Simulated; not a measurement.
# Li2Lu2N4, a composed functional: a self-consistent calculation at fixed positions

Program: an electronic-structure code (development build), plane waves with its own PAW datasets. The cell is a known structure type with other elements put in, at an estimated volume. It was generated, and needn't be a real material.

## Input

Lengths are in Å, energies in eV and positions fractional. Keys for the starting density, mixing and convergence are left out.

```yaml
crystal:
  lattice:
    - [0.0, 4.393042, 0.0]
    - [4.393042, 0.0, 0.0]
    - [2.196521, 2.196521, -5.524744]
  atoms:
    - { symbol: Li, position: [0.625, 0.375, 0.25] }
    - { symbol: Li, position: [0.375, 0.625, 0.75] }
    - { symbol: Lu, position: [0.875, 0.125, 0.75] }
    - { symbol: Lu, position: [0.125, 0.875, 0.25] }
    - { symbol: "N", position: [0.33425, 0.08425, 0.8315] }
    - { symbol: "N", position: [0.08425, 0.33425, 0.3315] }
    - { symbol: "N", position: [0.66575, 0.91575, 0.1685] }
    - { symbol: "N", position: [0.91575, 0.66575, 0.6685] }
kpoints:
  mp_grid: { grid: [5, 5, 3], shift: [0.0, 0.0, 0.5] }
magnetization:
  spin_polarized: false
scf:
  occupations: { method: fermi_dirac, width: 0.0561 }
  lower_state_search: "off"
hamiltonian:
  pseudopotentials: { kind: paw }
  xc: { exchange: r2scan, correlation: pbe }
basis:
  ecutwfc: 500
```

## Result

- Free energy: -31437.0408 eV per cell, -3929.6301 eV per atom (its zero depends on the PAW datasets)
- Energy extrapolated to zero smearing: -31437.0065 eV per cell
- Valence electrons: 76
- k-points at the start of the run: 24
- Spin: not polarised

Electrons near each atom are the smooth valence density's integral over a sphere (radii in Å: Li 1.40, Lu 1.40, N 1.02). The spheres may overlap, only waves up to 11 Å⁻¹ are summed, and the values aren't ionic charges.

| Atom | Electrons |
|---|---|
| Li 1 | 2.88 |
| Li 2 | 2.88 |
| Lu 3 | 23.20 |
| Lu 4 | 23.20 |
| N 5 | 4.73 |
| N 6 | 4.73 |
| N 7 | 4.73 |
| N 8 | 4.73 |

Long-wave Fourier components of the smooth valence density, as its integral over the cell times exp(-iG·r), in electrons:

| h k l | d, Å | Re | Im |
|---|---|---|---|
| 0 1 0 | 4.082 | 28.1 | 0.00 |
| 0 1 1 | 4.082 | 28.1 | 0.00 |
| 1 0 0 | 4.082 | 28.1 | 0.00 |
| 1 0 1 | 4.082 | -28.1 | 0.00 |
| 0 1 2 | 2.822 | -14.4 | 0.00 |
| 0 1 -1 | 2.822 | -14.4 | 0.00 |
| 1 0 2 | 2.822 | -14.4 | 0.00 |
| 1 0 -1 | 2.822 | 14.4 | 0.00 |
| 0 0 2 | 2.762 | -43.1 | 0.00 |
| 1 1 0 | 2.708 | 24.9 | 0.00 |
| 1 1 2 | 2.708 | -24.9 | 0.00 |
| 1 -1 1 | 2.708 | -24.9 | 0.00 |
| 1 -1 -1 | 2.708 | 24.9 | 0.00 |
| 0 2 1 | 2.196 | 40.0 | 0.00 |

This state isn't known to be the ground state.
